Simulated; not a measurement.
# Be2Se2O2, Hartree-Fock: a self-consistent calculation at fixed positions

Program: an electronic-structure code (development build), plane waves with its own PAW datasets. The cell is a known structure type with other elements put in, at an estimated volume. It was generated, and needn't be a real material.

## Input

Lengths are in Å, energies in eV and positions fractional. Keys for the starting density, mixing and convergence are left out.

```yaml
crystal:
  lattice:
    - [3.470409, 0.0, 0.0]
    - [0.0, 3.470409, 0.0]
    - [0.0, 0.0, 6.204976]
  atoms:
    - { symbol: Be, position: [0.25, 0.25, 0.18833] }
    - { symbol: Be, position: [0.75, 0.75, 0.81167] }
    - { symbol: Se, position: [0.25, 0.25, 0.63272] }
    - { symbol: Se, position: [0.75, 0.75, 0.36728] }
    - { symbol: O, position: [0.75, 0.25, 0.0] }
    - { symbol: O, position: [0.25, 0.75, 0.0] }
kpoints:
  mp_grid: { grid: [3, 3, 2], shift: [0, 0, 0] }
magnetization:
  spin_polarized: false
scf:
  occupations: { method: fermi_dirac }
hamiltonian:
  pseudopotentials: { kind: paw }
  xc: hf
basis:
  ecutwfc: 420
```

## Result

The hybrid ran on the mesh above. Its free energy and density were then corrected to a 5×5×3 mesh, by adding the change that a PBE run showed between the two meshes.

- Free energy: -12146.1557 eV per cell, -2024.3593 eV per atom (its zero depends on the PAW datasets)
- Valence electrons: 48
- k-points at the start of the run: 6
- Spin: not polarised

Electrons near each atom are the smooth valence density's integral over a sphere (radii in Å: Be 1.31, Se 1.40, O 0.95). The spheres may overlap, only waves up to 11 Å⁻¹ are summed, and the values aren't ionic charges.

| Atom | Electrons |
|---|---|
| Be 1 | 1.50 |
| Be 2 | 1.50 |
| Se 3 | 14.63 |
| Se 4 | 14.63 |
| O 5 | 5.65 |
| O 6 | 5.65 |

Long-wave Fourier components of the smooth valence density, as its integral over the cell times exp(-iG·r), in electrons:

| h k l | d, Å | Re | Im |
|---|---|---|---|
| 0 0 1 | 6.205 | -6.52 | 0.00 |
| 0 0 2 | 3.103 | 7.06 | 0.00 |
| 0 1 1 | 3.029 | 15.2 | 0.00 |
| 0 1 -1 | 3.029 | -15.2 | 0.00 |
| 1 0 1 | 3.029 | 15.2 | 0.00 |
| 1 0 -1 | 3.029 | -15.2 | 0.00 |
| 1 1 0 | 2.454 | -11.0 | 0.00 |
| 1 -1 0 | 2.454 | 11.0 | 0.00 |
| 0 1 2 | 2.313 | -17.8 | 0.00 |
| 0 1 -2 | 2.313 | 17.8 | 0.00 |
| 1 0 2 | 2.313 | -17.8 | 0.00 |
| 1 0 -2 | 2.313 | 17.8 | 0.00 |
| 1 1 1 | 2.282 | 18.9 | 0.00 |
| 1 1 -1 | 2.282 | 18.9 | 0.00 |

This state isn't known to be the ground state.
